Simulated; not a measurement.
# Ho2Ag2Sn2, PBE: a self-consistent calculation at fixed positions

Program: an electronic-structure code (development build), plane waves with its own PAW datasets. The cell matches entry 7209338 of the Crystallography Open Database, at 0.982 times its volume per atom.

## Input

Lengths are in Å, energies in eV and positions fractional. Keys for the starting density, mixing and convergence are left out.

```yaml
crystal:
  lattice:
    - [2.322006, 4.021831, 0.0]
    - [-2.322006, 4.021831, 0.0]
    - [0.0, 0.0, 7.273166]
  atoms:
    - { symbol: Ho, position: [0.0, 0.0, 0.0] }
    - { symbol: Ho, position: [0.0, 0.0, 0.5] }
    - { symbol: Ag, position: [0.3333, 0.3334, 0.6907] }
    - { symbol: Ag, position: [0.6666, 0.6667, 0.1907] }
    - { symbol: Sn, position: [0.3333, 0.3334, 0.2802] }
    - { symbol: Sn, position: [0.6666, 0.6667, 0.7802] }
kpoints:
  mp_grid: { grid: [5, 5, 3], shift: [0.0, 0.0, 0.0] }
magnetization:
  spin_polarized: false
scf:
  occupations: { method: fermi_dirac }
  lower_state_search: "off"
hamiltonian:
  pseudopotentials: { kind: paw }
  xc: pbe
basis:
  ecutwfc: 420
```

## Result

- Free energy: -49866.5802 eV per cell, -8311.0967 eV per atom (its zero depends on the PAW datasets)
- Energy extrapolated to zero smearing: -49865.8732 eV per cell
- Valence electrons: 108
- k-points at the start of the run: 24
- Spin: not polarised

Electrons near each atom are the smooth valence density's integral over a sphere (radii in Å: Ho 1.40, Ag 1.40, Sn 1.40). The spheres may overlap, only waves up to 11 Å⁻¹ are summed, and the values aren't ionic charges.

| Atom | Electrons |
|---|---|
| Ho 1 | 18.96 |
| Ho 2 | 18.96 |
| Ag 3 | 18.23 |
| Ag 4 | 18.23 |
| Sn 5 | 12.43 |
| Sn 6 | 12.43 |

Long-wave Fourier components of the smooth valence density, as its integral over the cell times exp(-iG·r), in electrons:

| h k l | d, Å | Re | Im |
|---|---|---|---|
| 0 1 0 | 4.022 | 6.90 | 0.01 |
| 1 0 0 | 4.022 | 6.90 | -0.01 |
| 1 1 0 | 4.022 | 6.91 | 0.00 |
| 0 0 2 | 3.637 | -8.06 | -12.3 |
| 0 1 1 | 3.520 | 6.79 | 11.9 |
| 0 1 -1 | 3.520 | -6.79 | 11.9 |
| 1 0 1 | 3.520 | 6.79 | 11.9 |
| 1 0 -1 | 3.520 | -6.79 | 11.9 |
| 1 1 1 | 3.520 | -6.79 | -11.9 |
| 1 1 -1 | 3.520 | 6.79 | -11.9 |
| 0 1 2 | 2.697 | 40.5 | 5.09 |
| 0 1 -2 | 2.697 | 40.5 | -5.10 |
| 1 0 2 | 2.697 | 40.5 | 5.10 |
| 1 0 -2 | 2.697 | 40.5 | -5.09 |

This state isn't known to be the ground state.
